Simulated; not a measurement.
# Rb2Sn2S2, r2SCAN with spin-orbit coupling: a self-consistent calculation at fixed positions

Program: an electronic-structure code (development build), plane waves with its own PAW datasets. The cell is a known structure type with other elements put in, at an estimated volume. It was generated, and needn't be a real material.

## Input

Lengths are in Å, energies in eV and positions fractional. Keys for the starting density, mixing and convergence are left out.

```yaml
crystal:
  lattice:
    - [3.441871, 4.20915, 0.0]
    - [3.441871, -4.20915, 0.0]
    - [0.0, 0.0, -6.839156]
  atoms:
    - { symbol: Rb, position: [0.3753, 0.6247, 0.75] }
    - { symbol: Rb, position: [0.6247, 0.3753, 0.25] }
    - { symbol: Sn, position: [0.0, 0.0, 0.0] }
    - { symbol: Sn, position: [0.0, 0.0, 0.5] }
    - { symbol: S, position: [0.8, 0.2, 0.75] }
    - { symbol: S, position: [0.2, 0.8, 0.25] }
kpoints:
  mp_grid: { grid: [4, 4, 3], shift: [0.0, 0.0, 0.5] }
magnetization:
  noncollinear: true
  spin_orbit: true
scf:
  occupations: { method: fermi_dirac, width: 0.0363 }
hamiltonian:
  pseudopotentials: { kind: paw_fr }
  xc: r2scan
basis:
  ecutwfc: 500
```

## Result

- Free energy: -20416.0738 eV per cell, -3402.6790 eV per atom (its zero depends on the PAW datasets)
- Energy extrapolated to zero smearing: -20416.0618 eV per cell
- Valence electrons: 58
- k-points at the start of the run: 14
- Spin: spinor wavefunctions, with every site's spin moment under 0.01 μB

Electrons near each atom are the smooth valence density's integral over a sphere (radii in Å: Rb 1.40, Sn 1.40, S 1.32). The spheres may overlap, only waves up to 11 Å⁻¹ are summed, and the values aren't ionic charges.

| Atom | Electrons |
|---|---|
| Rb 1 | 7.47 |
| Rb 2 | 7.47 |
| Sn 3 | 12.32 |
| Sn 4 | 12.32 |
| S 5 | 5.42 |
| S 6 | 5.42 |

Long-wave Fourier components of the smooth valence density, as its integral over the cell times exp(-iG·r), in electrons:

| h k l | d, Å | Re | Im |
|---|---|---|---|
| 0 1 0 | 5.329 | 16.3 | 0.00 |
| 1 0 0 | 5.329 | 16.3 | 0.00 |
| 1 -1 0 | 4.209 | 13.8 | 0.00 |
| 0 1 1 | 4.204 | -0.47 | 0.00 |
| 0 1 -1 | 4.204 | 0.47 | 0.00 |
| 1 0 1 | 4.204 | 0.47 | 0.00 |
| 1 0 -1 | 4.204 | -0.47 | 0.00 |
| 1 -1 1 | 3.585 | -14.0 | 0.00 |
| 1 -1 -1 | 3.585 | 14.0 | 0.00 |
| 1 1 0 | 3.442 | 34.5 | 0.00 |
| 0 0 2 | 3.420 | 1.73 | 0.00 |
| 0 1 2 | 2.878 | 19.8 | 0.00 |
| 0 1 -2 | 2.878 | 19.8 | 0.00 |
| 1 0 2 | 2.878 | 19.8 | 0.00 |

This state isn't known to be the ground state.
